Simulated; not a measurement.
# SrCrO3, HSE06: a self-consistent calculation at fixed positions

Program: an electronic-structure code (development build), plane waves with its own PAW datasets. The cell is a known structure type with other elements put in, at an estimated volume. It was generated, and needn't be a real material.

## Input

Lengths are in Å, energies in eV and positions fractional. Keys for the starting density, mixing and convergence are left out.

```yaml
crystal:
  lattice:
    - [3.988655, 0.0, 0.0]
    - [0.0, 3.988655, 0.0]
    - [0.0, 0.0, 3.988655]
  atoms:
    - { symbol: Sr, position: [0.5, 0.5, 0.5] }
    - { symbol: Cr, position: [0.0, 0.0, 0.0], spin: 3.0 }
    - { symbol: O, position: [0.5, 0.0, 0.0] }
    - { symbol: O, position: [0.0, 0.5, 0.0] }
    - { symbol: O, position: [0.0, 0.0, 0.5] }
kpoints:
  mp_grid: { grid: [3, 3, 3], shift: [0, 0, 0] }
magnetization:
  spin_polarized: true
scf:
  occupations: { method: gaussian, width: 0.0172 }
hamiltonian:
  pseudopotentials: { kind: paw }
  xc: hse06
basis:
  ecutwfc: 420
```

## Result

The hybrid ran on the mesh above. Its free energy and density were then corrected to a 5×5×5 mesh, by adding the change that a PBE run showed between the two meshes.

- Free energy: -8628.9612 eV per cell, -1725.7922 eV per atom (its zero depends on the PAW datasets)
- Valence electrons: 42
- Spin: collinear
- Total spin moment of the cell: about 2.0 μB

Electrons near each atom are the smooth valence density's integral over a sphere (radii in Å: Sr 1.40, Cr 1.40, O 0.95). The spheres may overlap, only waves up to 11 Å⁻¹ are summed, and the values aren't ionic charges. The spin moments are the program's own, from other spheres that don't overlap.

| Atom | Electrons | Spin moment, μB |
|---|---|---|
| Sr 1 | 7.98 | 0.00 |
| Cr 2 | 13.81 | 1.86 |
| O 3 | 5.68 | -0.05 |
| O 4 | 5.68 | -0.05 |
| O 5 | 5.68 | -0.05 |

Long-wave Fourier components of the smooth valence density, as its integral over the cell times exp(-iG·r), in electrons:

| h k l | d, Å | Re | Im |
|---|---|---|---|
| 0 0 1 | 3.989 | 9.67 | 0.00 |
| 0 1 0 | 3.989 | 9.68 | 0.00 |
| 1 0 0 | 3.989 | 9.68 | 0.00 |
| 0 1 1 | 2.820 | 8.63 | 0.00 |
| 0 1 -1 | 2.820 | 8.70 | 0.00 |
| 1 0 1 | 2.820 | 8.63 | 0.00 |
| 1 0 -1 | 2.820 | 8.70 | 0.00 |
| 1 1 0 | 2.820 | 8.70 | 0.00 |
| 1 -1 0 | 2.820 | 8.63 | 0.00 |
| 1 1 1 | 2.303 | -6.47 | 0.00 |
| 1 1 -1 | 2.303 | -6.49 | 0.00 |
| 1 -1 1 | 2.303 | -6.47 | 0.00 |
| 1 -1 -1 | 2.303 | -6.47 | 0.00 |
| 0 0 2 | 1.994 | 17.7 | 0.00 |

This state isn't known to be the ground state. A hybrid can settle in a wrong state on a partly filled d or f shell, so these values are doubtful.
